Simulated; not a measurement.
# K2Ho2S4, r2SCAN +U: a self-consistent calculation at fixed positions

Program: an electronic-structure code (development build), plane waves with its own PAW datasets. The cell is strained, with displaced atoms. It was generated, and needn't be a real material.

## Input

Lengths are in Å, energies in eV and positions fractional. Keys for the starting density, mixing and convergence are left out.

```yaml
crystal:
  lattice:
    - [5.569692, 3.541718, 0.070931]
    - [-1.922195, 3.655395, 0.010229]
    - [1.911764, 1.233924, 7.742504]
  atoms:
    - { symbol: K, position: [0.010282, 0.014499, 0.995334] }
    - { symbol: K, position: [0.515859, 0.512823, 0.988498] }
    - { symbol: Ho, position: [0.00333, 0.538636, 0.505552] }
    - { symbol: Ho, position: [0.45248, 0.077961, 0.486738] }
    - { symbol: S, position: [0.296124, 0.569584, 0.698277] }
    - { symbol: S, position: [0.728397, 0.970125, 0.727077] }
    - { symbol: S, position: [0.228607, 0.01244, 0.312211] }
    - { symbol: S, position: [0.763999, 0.490935, 0.294697] }
kpoints:
  mp_grid: { grid: [3, 5, 3], shift: [0.0, 0.5, 0.5] }
magnetization:
  spin_polarized: true
scf:
  occupations: { method: methfessel_paxton, width: 0.2771 }
hamiltonian:
  pseudopotentials: { kind: paw }
  xc: r2scan
  hubbard: { projectors: atomic, sites: [{ species: Ho, l: f, u_eff: 6.27 }] }
basis:
  ecutwfc: 500
```

## Result

- Free energy: -29387.0885 eV per cell, -3673.3861 eV per atom (its zero depends on the PAW datasets)
- Energy extrapolated to zero smearing: -29387.0885 eV per cell
- Valence electrons: 84
- k-points at the start of the run: 23
- Spin: collinear
- Total spin moment of the cell: about 8.0 μB

Electrons near each atom are the smooth valence density's integral over a sphere (radii in Å: K 1.40, Ho 1.40, S 1.32). The spheres may overlap, only waves up to 11 Å⁻¹ are summed, and the values aren't ionic charges. The spin moments are the program's own, from other spheres that don't overlap.

| Atom | Electrons | Spin moment, μB |
|---|---|---|
| K 1 | 7.84 | 0.00 |
| K 2 | 7.87 | 0.00 |
| Ho 3 | 18.68 | 4.02 |
| Ho 4 | 18.84 | 3.99 |
| S 5 | 5.43 | -0.03 |
| S 6 | 5.34 | -0.03 |
| S 7 | 5.55 | -0.03 |
| S 8 | 5.36 | -0.03 |

Long-wave Fourier components of the smooth valence density, as the integral over the cell of the density times exp(-iG·r), in electrons:

| h k l | d, Å | Re | Im |
|---|---|---|---|
| 0 0 1 | 7.718 | -28.4 | 0.23 |
| 1 0 0 | 6.294 | -0.22 | -5.17 |
| 1 0 1 | 5.769 | -1.20 | 5.91 |
| 1 0 -1 | 4.302 | -0.01 | 7.49 |
| 0 1 0 | 4.116 | -1.09 | -1.79 |
| 0 0 2 | 3.859 | 30.0 | 4.06 |
| 1 0 2 | 3.823 | 1.73 | -8.60 |
| 0 1 1 | 3.637 | -1.80 | 1.65 |
| 0 1 -1 | 3.626 | 4.80 | 4.26 |
| 1 1 0 | 3.574 | -16.2 | 3.72 |
| 1 1 1 | 3.474 | 27.2 | -5.24 |
| 1 -1 0 | 3.328 | -13.0 | -13.2 |
| 2 0 1 | 3.265 | -11.9 | -9.06 |
| 1 -1 1 | 3.239 | 22.1 | 14.2 |

This state isn't known to be the ground state. An open f shell has many self-consistent states, and a run often ends in a higher one.
